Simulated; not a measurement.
# S4Ce6Au2, PBE: a self-consistent calculation at fixed positions

Program: an electronic-structure code (development build), plane waves with its own PAW datasets. The cell is a known structure type with other elements put in, then strained and with its atoms displaced. It was generated, and needn't be a real material.

## Input

Lengths are in Å, energies in eV and positions fractional. Keys for the starting density, mixing and convergence are left out.

```yaml
crystal:
  lattice:
    - [4.133597, 2.390968, 6.011649]
    - [-4.153381, 2.356148, 6.039006]
    - [-0.040047, -4.770855, 6.034727]
  atoms:
    - { symbol: S, position: [0.160501, 0.13399, 0.10285] }
    - { symbol: S, position: [0.335741, 0.356914, 0.382156] }
    - { symbol: S, position: [0.845954, 0.854172, 0.861681] }
    - { symbol: S, position: [0.634234, 0.664941, 0.600105] }
    - { symbol: Ce, position: [0.977249, 0.532647, 0.213535] }
    - { symbol: Ce, position: [0.222546, 0.983096, 0.529395] }
    - { symbol: Ce, position: [0.493384, 0.263679, 0.971134] }
    - { symbol: Ce, position: [0.035381, 0.470579, 0.762744] }
    - { symbol: Ce, position: [0.765297, 0.037065, 0.455618] }
    - { symbol: Ce, position: [0.461349, 0.728436, 0.025118] }
    - { symbol: Au, position: [0.997382, 0.026287, 0.998397] }
    - { symbol: Au, position: [0.528964, 0.510023, 0.4938] }
kpoints:
  mp_grid: { grid: [3, 3, 3], shift: [0.0, 0.0, 0.5] }
magnetization:
  spin_polarized: false
scf:
  occupations: { method: fermi_dirac }
  lower_state_search: "off"
hamiltonian:
  pseudopotentials: { kind: paw }
  xc: pbe
basis:
  ecutwfc: 420
```

## Result

- Free energy: -69370.1903 eV per cell, -5780.8492 eV per atom (its zero depends on the PAW datasets)
- Energy extrapolated to zero smearing: -69369.2882 eV per cell
- Valence electrons: 134
- k-points at the start of the run: 14
- Spin: not polarised

Electrons near each atom are the smooth valence density's integral over a sphere (radii in Å: S 1.32, Ce 1.40, Au 1.40). The spheres may overlap, only waves up to 11 Å⁻¹ are summed, and the values aren't ionic charges.

| Atom | Electrons |
|---|---|
| S 1 | 5.50 |
| S 2 | 5.25 |
| S 3 | 5.28 |
| S 4 | 5.44 |
| Ce 5 | 9.27 |
| Ce 6 | 9.26 |
| Ce 7 | 9.28 |
| Ce 8 | 9.27 |
| Ce 9 | 9.25 |
| Ce 10 | 9.24 |
| Au 11 | 17.93 |
| Au 12 | 17.95 |

Long-wave Fourier components of the smooth valence density, as its integral over the cell times exp(-iG·r), in electrons:

| h k l | d, Å | Re | Im |
|---|---|---|---|
| 1 0 0 | 6.669 | 2.47 | -0.67 |
| 0 1 0 | 6.653 | -1.61 | -2.19 |
| 0 0 1 | 6.650 | 2.75 | -0.55 |
| 1 1 1 | 6.028 | -3.14 | 0.77 |
| 0 1 1 | 5.649 | 15.3 | -2.60 |
| 1 1 0 | 5.599 | 17.6 | -5.11 |
| 1 0 1 | 5.593 | 20.7 | -4.45 |
| 1 0 -1 | 4.144 | 25.4 | -5.52 |
| 1 -1 0 | 4.143 | 31.2 | 2.12 |
| 0 1 -1 | 4.114 | 22.7 | -3.77 |
| 1 2 1 | 3.828 | 22.3 | -6.42 |
| 1 1 2 | 3.825 | 22.2 | -5.95 |
| 2 1 1 | 3.816 | 20.5 | -8.60 |
| 1 -1 -1 | 3.533 | -1.32 | 2.38 |

This state isn't known to be the ground state.
